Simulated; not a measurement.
# GaB2O6, a composed functional: a self-consistent calculation at fixed positions

Program: an electronic-structure code (development build), plane waves with its own PAW datasets. The cell is a crystal's, with a point defect. It was generated, and needn't be a real material.

## Input

Lengths are in Å, energies in eV and positions fractional. Keys for the starting density, mixing and convergence are left out.

```yaml
crystal:
  lattice:
    - [2.364687, 3.954569, 0.084782]
    - [-2.254927, 3.8912, 0.057572]
    - [-0.008411, -2.530152, 4.814406]
  atoms:
    - { symbol: Ga, position: [0.97508, 0.996491, 0.974161] }
    - { symbol: B, position: [0.252949, 0.258474, 0.745109] }
    - { symbol: B, position: [0.742361, 0.759029, 0.24877] }
    - { symbol: O, position: [0.560655, 0.944706, 0.753103] }
    - { symbol: O, position: [0.238841, 0.578086, 0.740908] }
    - { symbol: O, position: [0.967867, 0.235334, 0.745158] }
    - { symbol: O, position: [0.457021, 0.054178, 0.259639] }
    - { symbol: O, position: [0.727918, 0.460951, 0.254593] }
    - { symbol: O, position: [0.042456, 0.749682, 0.254137] }
kpoints:
  mp_grid: { grid: [5, 5, 4], shift: [0.0, 0.0, 0.5] }
magnetization:
  spin_polarized: false
scf:
  occupations: { method: fermi_dirac, width: 0.0687 }
  lower_state_search: "off"
hamiltonian:
  pseudopotentials: { kind: paw }
  xc: { exchange: r2scan, correlation: pbesol }
basis:
  ecutwfc: 500
```

## Result

- Free energy: -7525.2150 eV per cell, -836.1350 eV per atom (its zero depends on the PAW datasets)
- Energy extrapolated to zero smearing: -7525.1509 eV per cell
- Valence electrons: 55
- k-points at the start of the run: 50
- Spin: not polarised

Electrons near each atom are the smooth valence density's integral over a sphere (radii in Å: Ga 1.40, B 1.15, O 0.95). The spheres may overlap, only waves up to 11 Å⁻¹ are summed, and the values aren't ionic charges.

| Atom | Electrons |
|---|---|
| Ga 1 | 12.65 |
| B 2 | 4.92 |
| B 3 | 5.52 |
| O 4 | 5.74 |
| O 5 | 5.75 |
| O 6 | 5.80 |
| O 7 | 5.72 |
| O 8 | 5.70 |
| O 9 | 5.76 |

Long-wave Fourier components of the smooth valence density, as its integral over the cell times exp(-iG·r), in electrons:

| h k l | d, Å | Re | Im |
|---|---|---|---|
| 0 0 1 | 4.859 | 9.54 | 1.79 |
| 1 0 0 | 3.910 | 9.67 | 1.77 |
| 0 1 0 | 3.805 | 10.4 | 1.46 |
| 1 1 -1 | 3.752 | 9.24 | -0.28 |
| 1 1 0 | 3.505 | 3.49 | 2.31 |
| 1 0 -1 | 3.485 | 2.48 | -1.04 |
| 0 1 -1 | 3.449 | 3.98 | -1.96 |
| 1 0 1 | 2.740 | 13.8 | 4.03 |
| 0 1 1 | 2.684 | 13.0 | 2.26 |
| 1 1 -2 | 2.623 | 12.7 | -0.96 |
| 0 0 2 | 2.430 | -16.4 | 2.87 |
| 1 1 1 | 2.380 | 7.75 | 2.83 |
| 0 1 -2 | 2.333 | 6.99 | -3.92 |
| 1 0 -2 | 2.331 | 8.11 | -0.84 |

This state isn't known to be the ground state.
